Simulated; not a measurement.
# F6Cs2Cu, r2SCAN: a self-consistent calculation at fixed positions

Program: an electronic-structure code (development build), plane waves with its own PAW datasets. The cell is strained, with displaced atoms. It was generated, and needn't be a real material.

## Input

Lengths are in Å, energies in eV and positions fractional. Keys for the starting density, mixing and convergence are left out.

```yaml
crystal:
  lattice:
    - [-3.195511, 3.0033, 4.409873]
    - [3.329638, -3.031763, 4.524919]
    - [3.092887, 2.929139, -4.430013]
  atoms:
    - { symbol: F, position: [0.197635, 0.195224, 0.996163] }
    - { symbol: F, position: [0.800629, 0.795517, 0.993099] }
    - { symbol: F, position: [0.198078, 0.198928, 0.401288] }
    - { symbol: F, position: [0.19536, 0.811777, 0.003169] }
    - { symbol: F, position: [0.804779, 0.800613, 0.603509] }
    - { symbol: F, position: [0.804158, 0.188383, 0.99438] }
    - { symbol: Cs, position: [0.753628, 0.245087, 0.504709] }
    - { symbol: Cs, position: [0.247716, 0.748611, 0.497524] }
    - { symbol: Cu, position: [0.001204, 0.003763, 0.001868] }
kpoints:
  mp_grid: { grid: [4, 4, 4], shift: [0.5, 0.5, 0.0] }
magnetization:
  spin_polarized: false
scf:
  occupations: { method: fermi_dirac, width: 0.115 }
  lower_state_search: "off"
hamiltonian:
  pseudopotentials: { kind: paw }
  xc: r2scan
basis:
  ecutwfc: 500
```

## Result

- Free energy: -22863.2882 eV per cell, -2540.3654 eV per atom (its zero depends on the PAW datasets)
- Energy extrapolated to zero smearing: -22863.1697 eV per cell
- Valence electrons: 79
- k-points at the start of the run: 32
- Spin: not polarised

Electrons near each atom are the smooth valence density's integral over a sphere (radii in Å: F 0.96, Cs 1.40, Cu 1.40). The spheres may overlap, only waves up to 11 Å⁻¹ are summed, and the values aren't ionic charges.

| Atom | Electrons |
|---|---|
| F 1 | 6.74 |
| F 2 | 6.72 |
| F 3 | 6.75 |
| F 4 | 6.75 |
| F 5 | 6.75 |
| F 6 | 6.77 |
| Cs 7 | 6.70 |
| Cs 8 | 6.70 |
| Cu 9 | 22.10 |

Long-wave Fourier components of the smooth valence density, as its integral over the cell times exp(-iG·r), in electrons:

| h k l | d, Å | Re | Im |
|---|---|---|---|
| 0 1 0 | 5.287 | 30.1 | -0.26 |
| 1 0 -1 | 5.140 | 29.6 | -0.06 |
| 0 1 -1 | 4.954 | 28.9 | -0.19 |
| 1 0 0 | 4.927 | 29.5 | -0.13 |
| 1 1 -1 | 4.466 | 20.8 | -0.55 |
| 1 -1 0 | 4.429 | 21.6 | 0.06 |
| 0 0 1 | 4.285 | 20.9 | 0.55 |
| 1 -1 -1 | 3.209 | 15.2 | -0.36 |
| 0 2 -1 | 3.184 | 15.1 | -0.15 |
| 1 1 0 | 3.116 | 14.1 | -0.58 |
| 2 0 -1 | 3.107 | 14.6 | 0.15 |
| 1 1 -2 | 3.068 | 13.7 | 0.00 |
| 1 -1 1 | 2.965 | 13.8 | 0.13 |
| 1 -2 0 | 2.749 | 10.3 | 0.33 |

This state isn't known to be the ground state.
